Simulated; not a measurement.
# Li2Mn2V2O8, LDA: a self-consistent calculation at fixed positions

Program: an electronic-structure code (development build), plane waves with its own PAW datasets. The cell matches entry 2202307 of the Crystallography Open Database, at 0.971 times its volume per atom.

## Input

Lengths are in Å, energies in eV and positions fractional. Keys for the starting density, mixing and convergence are left out.

```yaml
crystal:
  lattice:
    - [2.853976, 4.328399, 0.0]
    - [2.853976, -4.328399, 0.0]
    - [0.0, 0.0, -6.301029]
  atoms:
    - { symbol: Li, position: [0.6637, 0.3363, 0.75] }
    - { symbol: Li, position: [0.3363, 0.6637, 0.25] }
    - { symbol: Mn, position: [0.0, 0.0, 0.0] }
    - { symbol: Mn, position: [0.0, 0.0, 0.5] }
    - { symbol: V, position: [0.35663, 0.64337, 0.75] }
    - { symbol: V, position: [0.64337, 0.35663, 0.25] }
    - { symbol: O, position: [0.72025, 0.76075, 0.75] }
    - { symbol: O, position: [0.27975, 0.23925, 0.25] }
    - { symbol: O, position: [0.76075, 0.72025, 0.25] }
    - { symbol: O, position: [0.23925, 0.27975, 0.75] }
    - { symbol: O, position: [0.246, 0.754, 0.96772] }
    - { symbol: O, position: [0.754, 0.246, 0.46772] }
    - { symbol: O, position: [0.754, 0.246, 0.03228] }
    - { symbol: O, position: [0.246, 0.754, 0.53228] }
kpoints:
  mp_grid: { grid: [4, 4, 3], shift: [0.0, 0.0, 0.5] }
magnetization:
  spin_polarized: false
scf:
  occupations: { method: fermi_dirac }
  lower_state_search: "off"
hamiltonian:
  pseudopotentials: { kind: paw }
  xc: lda
basis:
  ecutwfc: 420
```

## Result

- Free energy: -18253.5999 eV per cell, -1303.8286 eV per atom (its zero depends on the PAW datasets)
- Energy extrapolated to zero smearing: -18253.3667 eV per cell
- Valence electrons: 110
- k-points at the start of the run: 14
- Spin: not polarised

Electrons near each atom are the smooth valence density's integral over a sphere (radii in Å: Li 1.40, Mn 1.40, V 1.40, O 0.95). The spheres may overlap, only waves up to 11 Å⁻¹ are summed, and the values aren't ionic charges.

| Atom | Electrons |
|---|---|
| Li 1 | 3.39 |
| Li 2 | 3.39 |
| Mn 3 | 14.32 |
| Mn 4 | 14.32 |
| V 5 | 15.00 |
| V 6 | 15.00 |
| O 7 | 5.68 |
| O 8 | 5.68 |
| O 9 | 5.68 |
| O 10 | 5.68 |
| O 11 | 5.71 |
| O 12 | 5.71 |
| O 13 | 5.71 |
| O 14 | 5.71 |

Long-wave Fourier components of the smooth valence density, as its integral over the cell times exp(-iG·r), in electrons:

| h k l | d, Å | Re | Im |
|---|---|---|---|
| 0 1 0 | 4.765 | 9.16 | 0.00 |
| 1 0 0 | 4.765 | 9.16 | 0.00 |
| 1 -1 0 | 4.328 | 17.0 | 0.00 |
| 0 1 1 | 3.801 | -15.4 | 0.00 |
| 0 1 -1 | 3.801 | 15.4 | 0.00 |
| 1 0 1 | 3.801 | 15.4 | 0.00 |
| 1 0 -1 | 3.801 | -15.4 | 0.00 |
| 1 -1 1 | 3.568 | -18.9 | 0.00 |
| 1 -1 -1 | 3.568 | 18.9 | 0.00 |
| 0 0 2 | 3.151 | -0.92 | 0.00 |
| 1 1 0 | 2.854 | 39.6 | 0.00 |
| 0 1 2 | 2.628 | 31.4 | 0.00 |
| 0 1 -2 | 2.628 | 31.4 | 0.00 |
| 1 0 2 | 2.628 | 31.4 | 0.00 |

This state isn't known to be the ground state.
